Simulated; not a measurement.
# Bi4Fe4O12, PBE: a self-consistent calculation at fixed positions

Program: an electronic-structure code (development build), plane waves with its own PAW datasets. The cell is a slab in vacuum. It was generated, and needn't be a real material.

## Input

Lengths are in Å, energies in eV and positions fractional. Keys for the starting density, mixing and convergence are left out.

```yaml
crystal:
  lattice:
    - [5.647083, 0.0, 0.0]
    - [2.562155, 4.865061, 0.0]
    - [0.0, 0.0, 19.470791]
  atoms:
    - { symbol: Bi, position: [0.739793, 0.752078, 0.183971] }
    - { symbol: Bi, position: [0.361631, 0.465156, 0.432962] }
    - { symbol: Bi, position: [0.402329, 0.434679, 0.064727] }
    - { symbol: Bi, position: [0.083003, 0.078271, 0.315065] }
    - { symbol: Fe, position: [0.101529, 0.072387, 0.103651] }
    - { symbol: Fe, position: [0.713939, 0.772443, 0.356646] }
    - { symbol: Fe, position: [0.392351, 0.430397, 0.233465] }
    - { symbol: Fe, position: [0.045102, 0.104301, 0.479771] }
    - { symbol: O, position: [0.217038, 0.319338, 0.154718] }
    - { symbol: O, position: [0.818544, 0.995689, 0.408196] }
    - { symbol: O, position: [0.73294, 0.20113, 0.14684] }
    - { symbol: O, position: [0.393738, 0.866275, 0.400565] }
    - { symbol: O, position: [0.3238, 0.743667, 0.149707] }
    - { symbol: O, position: [0.013414, 0.366858, 0.399062] }
    - { symbol: O, position: [0.397021, 0.0118, 0.016439] }
    - { symbol: O, position: [0.025638, 0.666776, 0.277049] }
    - { symbol: O, position: [0.99905, 0.877923, 0.02904] }
    - { symbol: O, position: [0.628645, 0.560796, 0.281586] }
    - { symbol: O, position: [0.863291, 0.430858, 0.025151] }
    - { symbol: O, position: [0.502194, 0.120451, 0.277984] }
kpoints:
  mp_grid: { grid: [4, 4, 1], shift: [0.0, 0.0, 0.0] }
magnetization:
  spin_polarized: false
scf:
  occupations: { method: fermi_dirac }
  lower_state_search: "off"
hamiltonian:
  pseudopotentials: { kind: paw }
  xc: pbe
basis:
  ecutwfc: 420
```

## Result

- Free energy: -74294.6122 eV per cell, -3714.7306 eV per atom (its zero depends on the PAW datasets)
- Energy extrapolated to zero smearing: -74294.0870 eV per cell
- Valence electrons: 196
- k-points at the start of the run: 10
- Spin: not polarised

Electrons near each atom are the smooth valence density's integral over a sphere (radii in Å: Bi 1.40, Fe 1.40, O 0.95). The spheres may overlap, only waves up to 11 Å⁻¹ are summed, and the values aren't ionic charges.

| Atom | Electrons |
|---|---|
| Bi 1 | 12.47 |
| Bi 2 | 12.57 |
| Bi 3 | 12.54 |
| Bi 4 | 12.57 |
| Fe 5 | 15.82 |
| Fe 6 | 16.05 |
| Fe 7 | 16.14 |
| Fe 8 | 15.13 |
| O 9 | 5.59 |
| O 10 | 5.54 |
| O 11 | 5.53 |
| O 12 | 5.61 |
| O 13 | 5.63 |
| O 14 | 5.59 |
| O 15 | 5.27 |
| O 16 | 5.56 |
| O 17 | 5.31 |
| O 18 | 5.57 |
| O 19 | 5.25 |
| O 20 | 5.61 |

Long-wave Fourier components of the smooth valence density, as its integral over the cell times exp(-iG·r), in electrons:

| h k l | d, Å | Re | Im |
|---|---|---|---|
| 0 0 1 | 19.471 | -0.68 | -123 |
| 0 0 2 | 9.735 | 1.19 | 2.25 |
| 0 0 3 | 6.490 | 2.57 | -41.0 |
| 1 0 0 | 4.997 | 5.36 | -16.3 |
| 0 0 4 | 4.868 | -3.01 | -0.38 |
| 0 1 0 | 4.865 | 6.61 | -7.97 |
| 1 0 1 | 4.840 | -12.6 | -1.36 |
| 1 0 -1 | 4.840 | -3.40 | -11.8 |
| 1 1 0 | 4.769 | 8.91 | -6.18 |
| 0 1 1 | 4.720 | -4.26 | -0.71 |
| 0 1 -1 | 4.720 | -8.66 | -5.58 |
| 1 1 1 | 4.632 | 5.64 | 7.01 |
| 1 1 -1 | 4.632 | -0.01 | 3.66 |
| 1 0 2 | 4.445 | 5.41 | -11.1 |

This state isn't known to be the ground state.
